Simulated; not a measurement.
# H8N4Na4, a composed functional: a self-consistent calculation at fixed positions

Program: an electronic-structure code (development build), plane waves with its own PAW datasets. The cell is a slab in vacuum. It was generated, and needn't be a real material.

## Input

Lengths are in Å, energies in eV and positions fractional. Keys for the starting density, mixing and convergence are left out.

```yaml
crystal:
  lattice:
    - [5.875936, 0.0, 0.0]
    - [2.923914, -6.074599, 0.0]
    - [0.0, 0.0, 15.603424]
  atoms:
    - { symbol: H, position: [0.259797, 0.983695, 0.07212] }
    - { symbol: H, position: [0.270968, 0.140699, 0.009839] }
    - { symbol: H, position: [0.422666, 0.345519, 0.156739] }
    - { symbol: H, position: [0.62171, 0.116597, 0.171853] }
    - { symbol: H, position: [0.20937, 0.926546, 0.227125] }
    - { symbol: H, position: [0.203715, 0.792211, 0.282158] }
    - { symbol: H, position: [0.050663, 0.565641, 0.135365] }
    - { symbol: H, position: [0.849195, 0.790735, 0.120306] }
    - { symbol: "N", position: [0.21833, 0.027338, 0.016676] }
    - { symbol: "N", position: [0.596756, 0.279442, 0.197448] }
    - { symbol: "N", position: [0.269502, 0.866451, 0.286085] }
    - { symbol: "N", position: [0.907557, 0.644259, 0.098721] }
    - { symbol: Na, position: [0.654904, 0.624711, 0.227623] }
    - { symbol: Na, position: [0.855009, 0.140181, 0.327368] }
    - { symbol: Na, position: [0.832236, 0.274902, 0.060589] }
    - { symbol: Na, position: [0.32471, 0.236327, 0.308639] }
kpoints:
  mp_grid: { grid: [4, 3, 1], shift: [0.0, 0.5, 0.0] }
magnetization:
  spin_polarized: false
scf:
  occupations: { method: fermi_dirac, width: 0.0725 }
  lower_state_search: "off"
hamiltonian:
  pseudopotentials: { kind: paw }
  xc: { exchange: slater, correlation: lda }
basis:
  ecutwfc: 420
```

## Result

- Free energy: -7482.7847 eV per cell, -467.6740 eV per atom (its zero depends on the PAW datasets)
- Energy extrapolated to zero smearing: -7482.7357 eV per cell
- Valence electrons: 64
- k-points at the start of the run: 7
- Spin: not polarised

Electrons near each atom are the smooth valence density's integral over a sphere (radii in Å: H 0.66, N 1.02, Na 1.40). The spheres may overlap, only waves up to 11 Å⁻¹ are summed, and the values aren't ionic charges.

| Atom | Electrons |
|---|---|
| H 1 | 1.19 |
| H 2 | 1.11 |
| H 3 | 0.79 |
| H 4 | 0.80 |
| H 5 | 0.99 |
| H 6 | 1.64 |
| H 7 | 1.08 |
| H 8 | 1.09 |
| N 9 | 5.28 |
| N 10 | 4.98 |
| N 11 | 5.48 |
| N 12 | 5.21 |
| Na 13 | 8.35 |
| Na 14 | 8.29 |
| Na 15 | 8.30 |
| Na 16 | 8.24 |

Long-wave Fourier components of the smooth valence density, as its integral over the cell times exp(-iG·r), in electrons:

| h k l | d, Å | Re | Im |
|---|---|---|---|
| 0 0 1 | 15.603 | 16.1 | -46.3 |
| 0 0 2 | 7.802 | -15.9 | -6.12 |
| 0 1 0 | 6.075 | 4.91 | -13.7 |
| 0 1 1 | 5.661 | -10.4 | -2.37 |
| 0 1 -1 | 5.661 | 5.79 | -0.13 |
| 1 0 0 | 5.295 | 1.45 | 5.91 |
| 1 1 0 | 5.285 | 7.02 | -12.3 |
| 0 0 3 | 5.201 | 15.4 | 4.28 |
| 1 0 1 | 5.014 | 10.6 | 8.89 |
| 1 0 -1 | 5.014 | -0.28 | 1.61 |
| 1 1 1 | 5.006 | -5.54 | -13.0 |
| 1 1 -1 | 5.006 | 5.30 | -2.87 |
| 0 1 2 | 4.793 | 7.58 | 8.68 |
| 0 1 -2 | 4.793 | -2.39 | -11.9 |

This state isn't known to be the ground state.
